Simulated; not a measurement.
# NaO2Cu, PBE: a self-consistent calculation at fixed positions

Program: an electronic-structure code (development build), plane waves with its own PAW datasets. The cell is a known structure type with other elements put in, at an estimated volume. It was generated, and needn't be a real material.

## Input

Lengths are in Å, energies in eV and positions fractional. Keys for the starting density, mixing and convergence are left out.

```yaml
crystal:
  lattice:
    - [3.05014099, 0.0, 0.0]
    - [-1.52507, 2.64150267, 0.0]
    - [0.0, -1.76099816, 5.09735249]
  atoms:
    - { symbol: Na, position: [0.0, 0.0, 0.0] }
    - { symbol: O, position: [0.234, 0.468, 0.702] }
    - { symbol: O, position: [0.766, 0.532, 0.298] }
    - { symbol: Cu, position: [0.5, 0.0, 0.5], spin: 1, spin_axis: [1.0, 0.0, 0.0] }
kpoints:
  mp_grid: { grid: [7, 7, 4], shift: [0.0, 0.0, 0.5] }
magnetization:
  noncollinear: true
  spin_orbit: false
  spin_spiral: { q: [0.0, 0.0, 0.0] }
scf:
  occupations: { method: fermi_dirac }
hamiltonian:
  pseudopotentials: { kind: paw }
  xc: pbe
basis:
  ecutwfc: 420
```

## Result

- Free energy: -9244.9636 eV per cell, -2311.2409 eV per atom (its zero depends on the PAW datasets)
- Energy extrapolated to zero smearing: -9244.9491 eV per cell
- Valence electrons: 40
- k-points at the start of the run: 56
- Spin: spinor wavefunctions

Electrons near each atom are the smooth valence density's integral over a sphere (radii in Å: Na 1.40, O 0.95, Cu 1.40). The spheres may overlap, only waves up to 11 Å⁻¹ are summed, and the values aren't ionic charges. The spin moments are the program's own, under a smooth weight round each atom that overlaps its neighbours', so an atom can show some of a neighbour's spin and they needn't add up to the total. Each is in the spiral's frame at its atom.

| Atom | Electrons | Spin moment (x, y, z), μB |
|---|---|---|
| Na 1 | 8.59 | 0.05, 0.00, 0.00 |
| O 2 | 5.63 | 0.54, 0.00, 0.00 |
| O 3 | 5.63 | 0.54, 0.00, 0.00 |
| Cu 4 | 18.98 | 0.92, 0.00, 0.00 |

Long-wave Fourier components of the smooth valence density, as its integral over the cell times exp(-iG·r), in electrons:

| h k l | d, Å | Re | Im |
|---|---|---|---|
| 0 0 1 | 5.097 | -12.3 | 0.00 |
| 1 0 0 | 2.603 | -6.36 | 0.00 |
| 1 -1 0 | 2.603 | -6.36 | 0.00 |
| 0 1 -1 | 2.603 | -6.36 | 0.00 |
| 0 0 2 | 2.549 | 12.9 | 0.00 |
| 0 1 0 | 2.497 | 11.7 | 0.00 |
| 1 0 -1 | 2.497 | 11.7 | 0.00 |
| 1 -1 1 | 2.497 | 11.7 | 0.00 |
| 1 0 1 | 2.173 | 23.8 | 0.00 |
| 0 1 -2 | 2.173 | 23.8 | 0.00 |
| 1 -1 -1 | 2.173 | 23.8 | 0.00 |
| 0 1 1 | 1.999 | -3.16 | 0.00 |
| 1 -1 2 | 1.999 | -3.16 | 0.00 |
| 1 0 -2 | 1.999 | -3.16 | 0.00 |

This state isn't known to be the ground state.
